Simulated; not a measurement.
# MgO2H2Sn2Zr2Pd2, PBE: a self-consistent calculation at fixed positions

Program: an electronic-structure code (development build), plane waves with its own PAW datasets. The cell is a stack of two films. It was generated, and needn't be a real material.

## Input

Lengths are in Å, energies in eV and positions fractional. Keys for the starting density, mixing and convergence are left out.

```yaml
crystal:
  lattice:
    - [3.813025, -0.028186, -0.009796]
    - [-1.930923, 3.281536, -0.003138]
    - [-0.035502, -0.033628, 13.61351]
  atoms:
    - { symbol: Mg, position: [0.032168, 0.093646, 0.214475] }
    - { symbol: O, position: [0.366499, 0.753705, 0.168237] }
    - { symbol: O, position: [0.712768, 0.415702, 0.022376] }
    - { symbol: H, position: [0.413174, 0.738224, 0.113484] }
    - { symbol: H, position: [0.666599, 0.448744, 0.080323] }
    - { symbol: Sn, position: [0.133057, 0.869479, 0.550422] }
    - { symbol: Sn, position: [0.817712, 0.212765, 0.903416] }
    - { symbol: Zr, position: [0.809047, 0.202164, 0.371166] }
    - { symbol: Zr, position: [0.451749, 0.526645, 0.727395] }
    - { symbol: Pd, position: [0.477885, 0.522339, 0.457236] }
    - { symbol: Pd, position: [0.127854, 0.843873, 0.812231] }
kpoints:
  mp_grid: { grid: [6, 6, 2], shift: [0.0, 0.0, 0.5] }
magnetization:
  spin_polarized: false
scf:
  occupations: { method: fermi_dirac }
  lower_state_search: "off"
hamiltonian:
  pseudopotentials: { kind: paw }
  xc: pbe
basis:
  ecutwfc: 420
```

## Result

- Free energy: -37446.7860 eV per cell, -3404.2533 eV per atom (its zero depends on the PAW datasets)
- Energy extrapolated to zero smearing: -37446.6833 eV per cell
- Valence electrons: 112
- k-points at the start of the run: 36
- Spin: not polarised

Electrons near each atom are the smooth valence density's integral over a sphere (radii in Å: Mg 1.40, O 0.95, H 0.66, Sn 1.40, Zr 1.40, Pd 1.40). The spheres may overlap, only waves up to 11 Å⁻¹ are summed, and the values aren't ionic charges.

| Atom | Electrons |
|---|---|
| Mg 1 | 9.10 |
| O 2 | 6.02 |
| O 3 | 6.03 |
| H 4 | 1.72 |
| H 5 | 1.48 |
| Sn 6 | 12.52 |
| Sn 7 | 12.69 |
| Zr 8 | 10.39 |
| Zr 9 | 10.28 |
| Pd 10 | 17.97 |
| Pd 11 | 18.04 |

Long-wave Fourier components of the smooth valence density, as its integral over the cell times exp(-iG·r), in electrons:

| h k l | d, Å | Re | Im |
|---|---|---|---|
| 0 0 1 | 13.613 | -9.10 | 10.0 |
| 0 0 2 | 6.807 | 1.33 | 19.7 |
| 0 0 3 | 4.538 | -28.5 | -7.47 |
| 0 0 4 | 3.403 | 6.63 | 5.34 |
| 1 -1 0 | 3.315 | 4.11 | -3.90 |
| 1 0 0 | 3.272 | 4.07 | -5.39 |
| 0 1 0 | 3.267 | -0.39 | 3.62 |
| 1 -1 -1 | 3.222 | -32.9 | 2.66 |
| 1 -1 1 | 3.219 | 0.12 | -4.63 |
| 1 0 -1 | 3.186 | 2.32 | 5.88 |
| 0 1 -1 | 3.180 | 18.1 | -6.87 |
| 1 0 1 | 3.176 | 17.3 | 13.1 |
| 0 1 1 | 3.173 | -4.70 | -7.26 |
| 1 -1 -2 | 2.982 | 1.84 | 1.68 |

This state isn't known to be the ground state.
